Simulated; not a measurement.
# I2Na4O, PBE: a self-consistent calculation at fixed positions

Program: an electronic-structure code (development build), plane waves with its own PAW datasets. The cell matches entry 7223668 of the Crystallography Open Database, at 0.971 times its volume per atom.

## Input

Lengths are in Å, energies in eV and positions fractional. Keys for the starting density, mixing and convergence are left out.

```yaml
crystal:
  lattice:
    - [0.0, 4.631175, 0.0]
    - [4.631175, 0.0, 0.0]
    - [2.315587, 2.315587, -7.931518]
  atoms:
    - { symbol: I, position: [0.357, 0.357, 0.286] }
    - { symbol: I, position: [0.643, 0.643, 0.714] }
    - { symbol: Na, position: [0.155, 0.155, 0.69] }
    - { symbol: Na, position: [0.845, 0.845, 0.31] }
    - { symbol: Na, position: [0.5, 0.0, 0.0] }
    - { symbol: Na, position: [0.0, 0.5, 0.0] }
    - { symbol: O, position: [0.0, 0.0, 0.0] }
kpoints:
  mp_grid: { grid: [4, 4, 3], shift: [0.5, 0.5, 0.0] }
magnetization:
  spin_polarized: false
scf:
  occupations: { method: cold, width: 0.1581 }
  lower_state_search: "off"
hamiltonian:
  pseudopotentials: { kind: paw }
  xc: pbe
basis:
  ecutwfc: 420
```

## Result

- Free energy: -21545.1841 eV per cell, -3077.8834 eV per atom (its zero depends on the PAW datasets)
- Energy extrapolated to zero smearing: -21545.1841 eV per cell
- Valence electrons: 76
- k-points at the start of the run: 16
- Spin: not polarised

Electrons near each atom are the smooth valence density's integral over a sphere (radii in Å: I 1.40, Na 1.40, O 0.95). The spheres may overlap, only waves up to 11 Å⁻¹ are summed, and the values aren't ionic charges.

| Atom | Electrons |
|---|---|
| I 1 | 15.18 |
| I 2 | 15.18 |
| Na 3 | 8.25 |
| Na 4 | 8.25 |
| Na 5 | 8.40 |
| Na 6 | 8.40 |
| O 7 | 5.56 |

Long-wave Fourier components of the smooth valence density, as its integral over the cell times exp(-iG·r), in electrons:

| h k l | d, Å | Re | Im |
|---|---|---|---|
| 0 0 1 | 7.931 | 9.72 | 0.00 |
| 0 1 0 | 4.446 | -2.27 | 0.00 |
| 1 0 0 | 4.446 | -2.27 | 0.00 |
| 0 1 1 | 4.446 | -2.27 | 0.00 |
| 1 0 1 | 4.446 | -2.27 | 0.00 |
| 0 0 2 | 3.966 | -12.9 | 0.00 |
| 0 1 2 | 3.484 | 12.0 | 0.00 |
| 0 1 -1 | 3.484 | 12.0 | 0.00 |
| 1 0 2 | 3.484 | 12.0 | 0.00 |
| 1 0 -1 | 3.484 | 12.0 | 0.00 |
| 1 1 1 | 3.275 | 26.7 | 0.00 |
| 1 -1 0 | 3.275 | 26.7 | 0.00 |
| 1 1 0 | 3.027 | -18.2 | 0.00 |
| 1 1 2 | 3.027 | -18.2 | 0.00 |

This state isn't known to be the ground state.
